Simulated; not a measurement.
# Y2BaNiO5, PBE: a self-consistent calculation at fixed positions

Program: an electronic-structure code (development build), plane waves with its own PAW datasets. The cell is disordered. It was generated, and needn't be a real material.

## Input

Lengths are in Å, energies in eV and positions fractional. Keys for the starting density, mixing and convergence are left out.

```yaml
crystal:
  lattice:
    - [5.889077, 0.419238, -0.282085]
    - [-0.290393, 4.110594, 0.099876]
    - [0.790278, 0.567994, 5.452705]
  atoms:
    - { symbol: "Y", position: [0.612376, 0.505038, 0.125106] }
    - { symbol: "Y", position: [0.430905, 0.120044, 0.63383] }
    - { symbol: Ba, position: [0.147391, 0.946552, 0.179782] }
    - { symbol: Ni, position: [0.746237, 0.614851, 0.630725] }
    - { symbol: O, position: [0.720337, 0.976719, 0.307418] }
    - { symbol: O, position: [0.08005, 0.710198, 0.629348] }
    - { symbol: O, position: [0.985085, 0.027995, 0.766689] }
    - { symbol: O, position: [0.257918, 0.595522, 0.835556] }
    - { symbol: O, position: [0.943335, 0.258646, 0.509398] }
kpoints:
  mp_grid: { grid: [3, 5, 4], shift: [0.5, 0.5, 0.0] }
magnetization:
  spin_polarized: false
scf:
  occupations: { method: fermi_dirac }
  lower_state_search: "off"
hamiltonian:
  pseudopotentials: { kind: paw }
  xc: pbe
basis:
  ecutwfc: 420
```

## Result

- Free energy: -22316.0807 eV per cell, -2479.5645 eV per atom (its zero depends on the PAW datasets)
- Energy extrapolated to zero smearing: -22315.9610 eV per cell
- Valence electrons: 80
- k-points at the start of the run: 31
- Spin: not polarised

Electrons near each atom are the smooth valence density's integral over a sphere (radii in Å: Y 1.40, Ba 1.40, Ni 1.38, O 0.95). The spheres may overlap, only waves up to 11 Å⁻¹ are summed, and the values aren't ionic charges.

| Atom | Electrons |
|---|---|
| Y 1 | 8.93 |
| Y 2 | 8.92 |
| Ba 3 | 7.55 |
| Ni 4 | 17.77 |
| O 5 | 5.60 |
| O 6 | 5.54 |
| O 7 | 5.49 |
| O 8 | 5.56 |
| O 9 | 5.51 |

Long-wave Fourier components of the smooth valence density, as its integral over the cell times exp(-iG·r), in electrons:

| h k l | d, Å | Re | Im |
|---|---|---|---|
| 1 0 0 | 5.879 | 3.62 | 12.5 |
| 0 0 1 | 5.472 | -15.7 | 15.3 |
| 1 0 1 | 4.229 | -4.35 | -6.84 |
| 0 1 0 | 4.094 | -4.05 | 9.81 |
| 1 0 -1 | 3.814 | -5.41 | -16.2 |
| 0 1 1 | 3.479 | -6.55 | -8.59 |
| 1 -1 0 | 3.380 | 10.3 | -12.7 |
| 1 1 0 | 3.340 | 1.56 | -7.49 |
| 0 1 -1 | 3.109 | 6.48 | 7.48 |
| 1 1 1 | 3.068 | 14.6 | -2.62 |
| 2 0 0 | 2.940 | -9.03 | -6.40 |
| 1 -1 -1 | 2.924 | -6.09 | 3.41 |
| 1 -1 1 | 2.829 | 8.70 | 6.73 |
| 0 0 2 | 2.736 | -8.49 | -21.4 |

This state isn't known to be the ground state.
